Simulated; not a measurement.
# Cs2C2Au6, r2SCAN: a self-consistent calculation at fixed positions

Program: an electronic-structure code (development build), plane waves with its own PAW datasets. The cell is a known structure type with other elements put in, at an estimated volume. It was generated, and needn't be a real material.

## Input

Lengths are in Å, energies in eV and positions fractional. Keys for the starting density, mixing and convergence are left out.

```yaml
crystal:
  lattice:
    - [6.496847, 0.0, 0.0]
    - [-3.248423, 5.626437, 0.0]
    - [0.0, -3.750954, 6.989935]
  atoms:
    - { symbol: Cs, position: [0.0, 0.0, 0.0] }
    - { symbol: Cs, position: [0.5, 0.0, 0.5] }
    - { symbol: C, position: [0.25, 0.5, 0.75] }
    - { symbol: C, position: [0.75, 0.5, 0.25] }
    - { symbol: Au, position: [0.5181, 0.5, 0.75] }
    - { symbol: Au, position: [0.25, 0.7681, 0.75] }
    - { symbol: Au, position: [0.9819, 0.2319, 0.75] }
    - { symbol: Au, position: [0.4819, 0.5, 0.25] }
    - { symbol: Au, position: [0.75, 0.2319, 0.25] }
    - { symbol: Au, position: [0.0181, 0.7681, 0.25] }
kpoints:
  mp_grid: { grid: [4, 4, 3], shift: [0.0, 0.0, 0.0] }
magnetization:
  spin_polarized: false
scf:
  occupations: { method: fermi_dirac, width: 0.0334 }
  lower_state_search: "off"
hamiltonian:
  pseudopotentials: { kind: paw }
  xc: r2scan
basis:
  ecutwfc: 500
```

## Result

- Free energy: -90838.1480 eV per cell, -9083.8148 eV per atom (its zero depends on the PAW datasets)
- Energy extrapolated to zero smearing: -90838.1350 eV per cell
- Valence electrons: 140
- k-points at the start of the run: 17
- Spin: not polarised

Electrons near each atom are the smooth valence density's integral over a sphere (radii in Å: Cs 1.40, C 1.06, Au 1.40). The spheres may overlap, only waves up to 11 Å⁻¹ are summed, and the values aren't ionic charges.

| Atom | Electrons |
|---|---|
| Cs 1 | 6.81 |
| Cs 2 | 6.81 |
| C 3 | 4.95 |
| C 4 | 4.95 |
| Au 5 | 18.27 |
| Au 6 | 18.27 |
| Au 7 | 18.27 |
| Au 8 | 18.27 |
| Au 9 | 18.27 |
| Au 10 | 18.27 |

Long-wave Fourier components of the smooth valence density, as its integral over the cell times exp(-iG·r), in electrons:

| h k l | d, Å | Re | Im |
|---|---|---|---|
| 1 -1 1 | 4.958 | -19.5 | 0.00 |
| 1 0 -1 | 4.958 | -19.5 | 0.00 |
| 0 1 0 | 4.958 | -19.5 | 0.00 |
| 1 0 1 | 3.836 | 36.0 | 0.00 |
| 0 1 -2 | 3.836 | 36.0 | 0.00 |
| 1 -1 -1 | 3.836 | 36.0 | 0.00 |
| 0 0 2 | 3.495 | -75.9 | 0.00 |
| 2 -1 0 | 3.248 | -18.1 | 0.00 |
| 1 1 -1 | 3.248 | -18.1 | 0.00 |
| 1 -2 1 | 3.248 | -18.1 | 0.00 |
| 2 -1 -1 | 2.946 | 50.8 | 0.00 |
| 1 1 -2 | 2.946 | -50.8 | 0.00 |
| 2 -1 1 | 2.946 | -50.8 | 0.00 |
| 1 1 0 | 2.946 | 50.8 | 0.00 |

This state isn't known to be the ground state.
